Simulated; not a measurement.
# Ca2Si2I2, PBE0: a self-consistent calculation at fixed positions

Program: an electronic-structure code (development build), plane waves with its own PAW datasets. The cell is a known structure type with other elements put in, then strained and with its atoms displaced. It was generated, and needn't be a real material.

## Input

Lengths are in Å, energies in eV and positions fractional. Keys for the starting density, mixing and convergence are left out.

```yaml
crystal:
  lattice:
    - [4.289344, -0.098202, -0.058572]
    - [-0.098202, 4.29411, -0.01359]
    - [-0.12864, -0.029848, 9.443087]
  atoms:
    - { symbol: Ca, position: [0.95683, 0.483749, 0.144177] }
    - { symbol: Ca, position: [0.517393, 0.998076, 0.856624] }
    - { symbol: Si, position: [0.000381, 0.027647, 0.991372] }
    - { symbol: Si, position: [0.512632, 0.512778, 0.008531] }
    - { symbol: I, position: [0.013601, 0.503453, 0.672969] }
    - { symbol: I, position: [0.499841, 0.996753, 0.321008] }
kpoints:
  mp_grid: { grid: [3, 3, 1], shift: [0, 0, 0] }
magnetization:
  spin_polarized: false
scf:
  occupations: { method: cold, width: 0.0789 }
hamiltonian:
  pseudopotentials: { kind: paw }
  xc: pbe0
basis:
  ecutwfc: 420
```

## Result

The hybrid ran on the mesh above. Its free energy and density were then corrected to a 4×4×2 mesh, by adding the change that a PBE run showed between the two meshes.

- Free energy: -19939.4232 eV per cell, -3323.2372 eV per atom (its zero depends on the PAW datasets)
- Valence electrons: 62
- k-points at the start of the run: 5
- Spin: not polarised

Electrons near each atom are the smooth valence density's integral over a sphere (radii in Å: Ca 1.40, Si 1.40, I 1.40). The spheres may overlap, only waves up to 11 Å⁻¹ are summed, and the values aren't ionic charges.

| Atom | Electrons |
|---|---|
| Ca 1 | 8.87 |
| Ca 2 | 8.82 |
| Si 3 | 3.33 |
| Si 4 | 3.36 |
| I 5 | 15.06 |
| I 6 | 15.06 |

Long-wave Fourier components of the smooth valence density, as its integral over the cell times exp(-iG·r), in electrons:

| h k l | d, Å | Re | Im |
|---|---|---|---|
| 0 0 1 | 9.440 | 4.09 | -0.29 |
| 0 0 2 | 4.720 | -14.7 | -0.60 |
| 0 1 0 | 4.291 | 0.00 | -0.32 |
| 1 0 0 | 4.285 | -0.26 | 1.79 |
| 1 0 -1 | 3.943 | -2.35 | -9.56 |
| 0 1 -1 | 3.917 | 1.05 | 10.4 |
| 0 1 1 | 3.896 | -0.17 | -12.0 |
| 1 0 1 | 3.862 | 1.23 | 14.0 |
| 1 0 -2 | 3.217 | 0.46 | 28.3 |
| 0 1 -2 | 3.187 | 0.04 | -29.1 |
| 0 1 2 | 3.163 | -1.24 | 28.3 |
| 0 0 3 | 3.147 | 12.5 | 1.26 |
| 1 0 2 | 3.130 | 0.83 | -27.4 |
| 1 -1 0 | 3.104 | -29.9 | 0.78 |

This state isn't known to be the ground state.
